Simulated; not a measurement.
# CaMg2Sb2, PBEsol: a self-consistent calculation at fixed positions

Program: an electronic-structure code (development build), plane waves with its own PAW datasets. The cell matches entry 7221200 of the Crystallography Open Database, at 1.048 times its volume per atom.

## Input

Lengths are in Å, energies in eV and positions fractional. Keys for the starting density, mixing and convergence are left out.

```yaml
crystal:
  lattice:
    - [4.73270896, 0.0, 0.0]
    - [-2.36635448, 4.09864783, 0.0]
    - [0.0, 0.0, 7.69826908]
  atoms:
    - { symbol: Ca, position: [0.0, 0.0, 0.0] }
    - { symbol: Mg, position: [0.3333, 0.6667, 0.6315] }
    - { symbol: Mg, position: [0.6667, 0.3333, 0.3685] }
    - { symbol: Sb, position: [0.3333, 0.6667, 0.246] }
    - { symbol: Sb, position: [0.6667, 0.3333, 0.754] }
kpoints:
  mp_grid: { grid: [5, 5, 3], shift: [0.0, 0.0, 0.5] }
magnetization:
  spin_polarized: false
scf:
  occupations: { method: gaussian, width: 0.0121 }
  lower_state_search: "off"
hamiltonian:
  pseudopotentials: { kind: paw }
  xc: pbesol
basis:
  ecutwfc: 420
```

## Result

- Free energy: -18437.5395 eV per cell, -3687.5079 eV per atom (its zero depends on the PAW datasets)
- Energy extrapolated to zero smearing: -18437.5395 eV per cell
- Valence electrons: 60
- k-points at the start of the run: 24
- Spin: not polarised

Electrons near each atom are the smooth valence density's integral over a sphere (radii in Å: Ca 1.40, Mg 1.40, Sb 1.40). The spheres may overlap, only waves up to 11 Å⁻¹ are summed, and the values aren't ionic charges.

| Atom | Electrons |
|---|---|
| Ca 1 | 8.34 |
| Mg 2 | 8.84 |
| Mg 3 | 8.84 |
| Sb 4 | 13.24 |
| Sb 5 | 13.24 |

Long-wave Fourier components of the smooth valence density, as its integral over the cell times exp(-iG·r), in electrons:

| h k l | d, Å | Re | Im |
|---|---|---|---|
| 0 0 1 | 7.698 | -3.02 | 0.00 |
| 0 1 0 | 4.099 | -12.2 | 0.00 |
| 1 0 0 | 4.099 | -12.2 | 0.00 |
| 1 -1 0 | 4.099 | -12.2 | 0.00 |
| 0 0 2 | 3.849 | -16.0 | 0.00 |
| 1 0 1 | 3.618 | 3.14 | 0.00 |
| 1 0 -1 | 3.618 | 19.4 | 0.00 |
| 0 1 1 | 3.618 | 19.4 | 0.00 |
| 0 1 -1 | 3.618 | 3.14 | 0.00 |
| 1 -1 1 | 3.618 | 19.4 | 0.00 |
| 1 -1 -1 | 3.618 | 3.14 | 0.00 |
| 0 1 2 | 2.806 | 26.7 | 0.00 |
| 0 1 -2 | 2.806 | 1.65 | 0.00 |
| 1 0 2 | 2.806 | 1.65 | 0.00 |

This state isn't known to be the ground state.
